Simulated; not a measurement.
# PdI2Cs2Br4, PBE: a self-consistent calculation at fixed positions

Program: an electronic-structure code (development build), plane waves with its own PAW datasets. The cell is a slab in vacuum. It was generated, and needn't be a real material.

## Input

Lengths are in Å, energies in eV and positions fractional. Keys for the starting density, mixing and convergence are left out.

```yaml
crystal:
  lattice:
    - [7.550421, 0.0, 0.0]
    - [-0.075292, -12.087359, 0.0]
    - [0.0, 0.0, 11.137381]
  atoms:
    - { symbol: Pd, position: [0.851828, 0.747368, 0.173432] }
    - { symbol: I, position: [0.90917, 0.249581, 0.056485] }
    - { symbol: I, position: [0.697253, 0.252341, 0.274416] }
    - { symbol: Cs, position: [0.297979, 0.999597, 0.162764] }
    - { symbol: Cs, position: [0.313739, 0.503851, 0.169473] }
    - { symbol: Br, position: [0.077659, 0.756653, 0.296048] }
    - { symbol: Br, position: [0.809832, 0.547217, 0.161057] }
    - { symbol: Br, position: [0.561071, 0.754435, 0.038844] }
    - { symbol: Br, position: [0.811769, 0.967595, 0.159429] }
kpoints:
  mp_grid: { grid: [3, 2, 1], shift: [0.0, 0.0, 0.0] }
magnetization:
  spin_polarized: false
scf:
  occupations: { method: fermi_dirac }
  lower_state_search: "off"
hamiltonian:
  pseudopotentials: { kind: paw }
  xc: pbe
basis:
  ecutwfc: 420
```

## Result

- Free energy: -44479.2197 eV per cell, -4942.1355 eV per atom (its zero depends on the PAW datasets)
- Energy extrapolated to zero smearing: -44479.0988 eV per cell
- Valence electrons: 98
- k-points at the start of the run: 4
- Spin: not polarised

Electrons near each atom are the smooth valence density's integral over a sphere (radii in Å: Pd 1.40, I 1.40, Cs 1.40, Br 1.40). The spheres may overlap, only waves up to 11 Å⁻¹ are summed, and the values aren't ionic charges.

| Atom | Electrons |
|---|---|
| Pd 1 | 17.32 |
| I 2 | 14.98 |
| I 3 | 14.98 |
| Cs 4 | 6.67 |
| Cs 5 | 6.67 |
| Br 6 | 6.28 |
| Br 7 | 6.07 |
| Br 8 | 6.00 |
| Br 9 | 6.00 |

Long-wave Fourier components of the smooth valence density, as its integral over the cell times exp(-iG·r), in electrons:

| h k l | d, Å | Re | Im |
|---|---|---|---|
| 0 1 0 | 12.087 | 0.17 | 1.82 |
| 0 0 1 | 11.137 | 40.6 | -70.2 |
| 0 1 1 | 8.191 | 4.77 | 1.82 |
| 0 1 -1 | 8.191 | -3.87 | 1.41 |
| 1 0 0 | 7.550 | 17.4 | 34.1 |
| 1 -1 0 | 6.422 | -6.53 | -3.16 |
| 1 1 0 | 6.386 | 8.01 | 2.03 |
| 1 0 1 | 6.250 | 34.5 | 2.30 |
| 1 0 -1 | 6.250 | -14.2 | 25.2 |
| 0 2 0 | 6.044 | -33.6 | -0.59 |
| 0 0 2 | 5.569 | -22.4 | -38.2 |
| 1 -1 1 | 5.563 | -8.68 | 17.6 |
| 1 -1 -1 | 5.563 | 17.9 | 9.13 |
| 1 1 1 | 5.540 | 7.82 | -19.4 |

This state isn't known to be the ground state.
